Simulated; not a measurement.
# Li2Tb2Ge4, PBE +U: a self-consistent calculation at fixed positions

Program: an electronic-structure code (development build), plane waves with its own PAW datasets. The cell is a known structure type with other elements put in, at an estimated volume. It was generated, and needn't be a real material.

## Input

Lengths are in Å, energies in eV and positions fractional. Keys for the starting density, mixing and convergence are left out.

```yaml
crystal:
  lattice:
    - [0.0, 4.94785285, 0.0]
    - [4.94785285, 0.0, 0.0]
    - [2.47392593, 2.47392593, -5.70906037]
  atoms:
    - { symbol: Li, position: [0.5, 0.5, 0.0], spin: 0.0 }
    - { symbol: Li, position: [0.25, 0.75, 0.5], spin: 0.0 }
    - { symbol: Tb, position: [0.0, 0.0, 0.0], spin: 6.0 }
    - { symbol: Tb, position: [0.75, 0.25, 0.5], spin: -6.0 }
    - { symbol: Ge, position: [0.2234, 0.2234, 0.5532], spin: 0.0 }
    - { symbol: Ge, position: [0.9734, 0.4734, 0.0532], spin: 0.0 }
    - { symbol: Ge, position: [0.5266, 0.0266, 0.9468], spin: 0.0 }
    - { symbol: Ge, position: [0.7766, 0.7766, 0.4468], spin: 0.0 }
kpoints:
  mp_grid: { grid: [4, 4, 3], shift: [0.0, 0.0, 0.0] }
magnetization:
  spin_polarized: true
scf:
  occupations: { method: fermi_dirac }
hamiltonian:
  pseudopotentials: { kind: paw }
  xc: pbe
  hubbard:
    projectors: all-electron-ortho-atomic
    sites: [{ species: Tb, l: f, u_eff: 2.95 }]
basis:
  ecutwfc: 420
```

## Result

- Free energy: -37472.4194 eV per cell, -4684.0524 eV per atom (its zero depends on the PAW datasets)
- Energy extrapolated to zero smearing: -37472.3458 eV per cell
- Valence electrons: 100
- k-points at the start of the run: 17
- Spin: collinear
- Total spin moment of the cell: about 0.0 μB

Electrons near each atom are the smooth valence density's integral over a sphere (radii in Å: Li 1.40, Tb 1.40, Ge 1.40). The spheres may overlap, only waves up to 11 Å⁻¹ are summed, and the values aren't ionic charges. The spin moments are the program's own, from other spheres that don't overlap.

| Atom | Electrons | Spin moment, μB |
|---|---|---|
| Li 1 | 3.04 | -0.01 |
| Li 2 | 3.04 | 0.01 |
| Tb 3 | 17.52 | 6.00 |
| Tb 4 | 17.52 | -6.00 |
| Ge 5 | 13.28 | 0.01 |
| Ge 6 | 13.28 | -0.01 |
| Ge 7 | 13.28 | -0.01 |
| Ge 8 | 13.28 | 0.01 |

Long-wave Fourier components of the smooth valence density, as its integral over the cell times exp(-iG·r), in electrons:

| h k l | d, Å | Re | Im |
|---|---|---|---|
| 0 1 0 | 4.540 | 16.5 | -16.5 |
| 0 1 1 | 4.540 | 16.5 | 16.5 |
| 1 0 0 | 4.540 | 16.5 | 16.5 |
| 1 0 1 | 4.540 | 16.5 | -16.5 |
| 0 1 2 | 3.017 | 0.34 | -0.34 |
| 0 1 -1 | 3.017 | 0.34 | 0.34 |
| 1 0 2 | 3.017 | 0.34 | 0.34 |
| 1 0 -1 | 3.017 | 0.34 | -0.34 |
| 1 1 0 | 2.983 | -9.75 | 0.00 |
| 1 1 2 | 2.983 | -9.76 | 0.00 |
| 1 -1 1 | 2.983 | -9.76 | 0.00 |
| 1 -1 -1 | 2.983 | -9.76 | 0.00 |
| 0 0 2 | 2.854 | 55.1 | 0.00 |
| 0 2 1 | 2.474 | 56.7 | 0.00 |

This state isn't known to be the ground state. An open f shell has many self-consistent states, and a run often ends in a higher one.
